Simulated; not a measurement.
# Pb4O2F2Br2, PBE: a self-consistent calculation at fixed positions

Program: an electronic-structure code (development build), plane waves with its own PAW datasets. The cell is a known structure type with other elements put in, then strained and with its atoms displaced. It was generated, and needn't be a real material.

## Input

Lengths are in Å, energies in eV and positions fractional. Keys for the starting density, mixing and convergence are left out.

```yaml
crystal:
  lattice:
    - [-5.858019, -0.038869, -0.040077]
    - [-0.038869, -5.950161, -0.038448]
    - [0.063364, 3.017225, 6.410359]
  atoms:
    - { symbol: Pb, position: [0.769618, 0.883634, 0.300211] }
    - { symbol: Pb, position: [0.218695, 0.370022, 0.277116] }
    - { symbol: Pb, position: [0.785799, 0.580689, 0.70317] }
    - { symbol: Pb, position: [0.190118, 0.126193, 0.711815] }
    - { symbol: O, position: [0.001278, 0.222516, 0.478411] }
    - { symbol: O, position: [0.003413, 0.779901, 0.501914] }
    - { symbol: F, position: [0.52273, 0.272246, 0.502976] }
    - { symbol: F, position: [0.492557, 0.761218, 0.503196] }
    - { symbol: Br, position: [0.772901, 0.238977, 0.003151] }
    - { symbol: Br, position: [0.229163, 0.747693, 0.007] }
kpoints:
  mp_grid: { grid: [3, 4, 3], shift: [0.5, 0.5, 0.0] }
magnetization:
  spin_polarized: false
scf:
  occupations: { method: gaussian, width: 0.0226 }
  lower_state_search: "off"
hamiltonian:
  pseudopotentials: { kind: paw }
  xc: pbe
basis:
  ecutwfc: 420
```

## Result

- Free energy: -55947.5740 eV per cell, -5594.7574 eV per atom (its zero depends on the PAW datasets)
- Energy extrapolated to zero smearing: -55947.5740 eV per cell
- Valence electrons: 96
- k-points at the start of the run: 18
- Spin: not polarised

Electrons near each atom are the smooth valence density's integral over a sphere (radii in Å: Pb 1.40, O 0.95, F 0.96, Br 1.40). The spheres may overlap, only waves up to 11 Å⁻¹ are summed, and the values aren't ionic charges.

| Atom | Electrons |
|---|---|
| Pb 1 | 11.90 |
| Pb 2 | 11.77 |
| Pb 3 | 11.80 |
| Pb 4 | 11.92 |
| O 5 | 5.63 |
| O 6 | 5.60 |
| F 7 | 6.67 |
| F 8 | 6.65 |
| Br 9 | 6.06 |
| Br 10 | 6.06 |

Long-wave Fourier components of the smooth valence density, as its integral over the cell times exp(-iG·r), in electrons:

| h k l | d, Å | Re | Im |
|---|---|---|---|
| 0 0 1 | 6.390 | -24.9 | -0.91 |
| 1 0 0 | 5.857 | 9.98 | 1.07 |
| 0 1 -1 | 5.420 | -2.51 | 1.48 |
| 0 1 0 | 5.367 | 0.65 | -3.00 |
| 1 0 -1 | 4.347 | 1.57 | -4.12 |
| 1 0 1 | 4.289 | 0.43 | -0.82 |
| 1 1 -1 | 4.014 | -15.9 | -1.49 |
| 1 1 0 | 3.969 | -11.5 | -2.86 |
| 1 -1 0 | 3.945 | 16.4 | 1.48 |
| 1 -1 1 | 3.944 | 11.0 | -0.25 |
| 0 1 -2 | 3.485 | 2.86 | 0.04 |
| 0 1 1 | 3.443 | -0.73 | -2.30 |
| 0 0 2 | 3.195 | -0.57 | -0.41 |
| 1 1 -2 | 3.020 | 35.0 | 2.76 |

This state isn't known to be the ground state.
